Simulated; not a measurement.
# MnN, BLYP with spin-orbit coupling: a self-consistent calculation at fixed positions

Program: an electronic-structure code (development build), plane waves with its own PAW datasets. The cell is a known structure type with other elements put in, at an estimated volume. It was generated, and needn't be a real material.

## Input

Lengths are in Å, energies in eV and positions fractional. Keys for the starting density, mixing and convergence are left out.

```yaml
crystal:
  lattice:
    - [0.0, 2.091506, 2.091506]
    - [2.091506, 0.0, 2.091506]
    - [2.091506, 2.091506, 0.0]
  atoms:
    - { symbol: Mn, position: [0.0, 0.0, 0.0], spin: 4.5, spin_axis: [0.70711, 0.70711, 0.0] }
    - { symbol: "N", position: [0.5, 0.5, 0.5] }
kpoints:
  mp_grid: { grid: [7, 7, 7], shift: [0.0, 0.0, 0.0] }
magnetization:
  noncollinear: true
  spin_orbit: true
scf:
  occupations: { method: fermi_dirac }
hamiltonian:
  pseudopotentials: { kind: paw_fr }
  xc: blyp
basis:
  ecutwfc: 420
```

## Result

- Free energy: -4292.0864 eV per cell, -2146.0432 eV per atom (its zero depends on the PAW datasets)
- Energy extrapolated to zero smearing: -4292.0664 eV per cell
- Valence electrons: 20
- k-points at the start of the run: 64
- Spin: spinor wavefunctions
- Total spin moment of the cell: about (2.1, 2.1, 0.0) μB

Electrons near each atom are the smooth valence density's integral over a sphere (radii in Å: Mn 1.40, N 1.02). The spheres may overlap, only waves up to 11 Å⁻¹ are summed, and the values aren't ionic charges. The spin moments are the program's own, under a smooth weight round each atom that overlaps its neighbours', so an atom can show some of a neighbour's spin and they needn't add up to the total.

| Atom | Electrons | Spin moment (x, y, z), μB |
|---|---|---|
| Mn 1 | 14.96 | 1.95, 1.95, 0.00 |
| N 2 | 4.97 | 0.35, 0.35, 0.00 |

Long-wave Fourier components of the smooth valence density, as its integral over the cell times exp(-iG·r), in electrons:

| h k l | d, Å | Re | Im |
|---|---|---|---|
| 0 0 1 | 2.415 | 6.15 | 0.00 |
| 0 1 0 | 2.415 | 6.15 | 0.00 |
| 1 0 0 | 2.415 | 6.15 | 0.00 |
| 1 1 1 | 2.415 | 6.15 | 0.00 |
| 0 1 1 | 2.091 | 10.1 | 0.00 |
| 1 0 1 | 2.091 | 10.1 | 0.00 |
| 1 1 0 | 2.091 | 10.1 | 0.00 |
| 0 1 -1 | 1.479 | 6.10 | 0.00 |
| 1 0 -1 | 1.479 | 6.10 | 0.00 |
| 1 1 2 | 1.479 | 6.10 | 0.00 |
| 1 2 1 | 1.479 | 6.10 | 0.00 |
| 1 -1 0 | 1.479 | 6.10 | 0.00 |
| 2 1 1 | 1.479 | 6.10 | 0.00 |
| 0 1 2 | 1.261 | 3.25 | 0.00 |

This state isn't known to be the ground state.
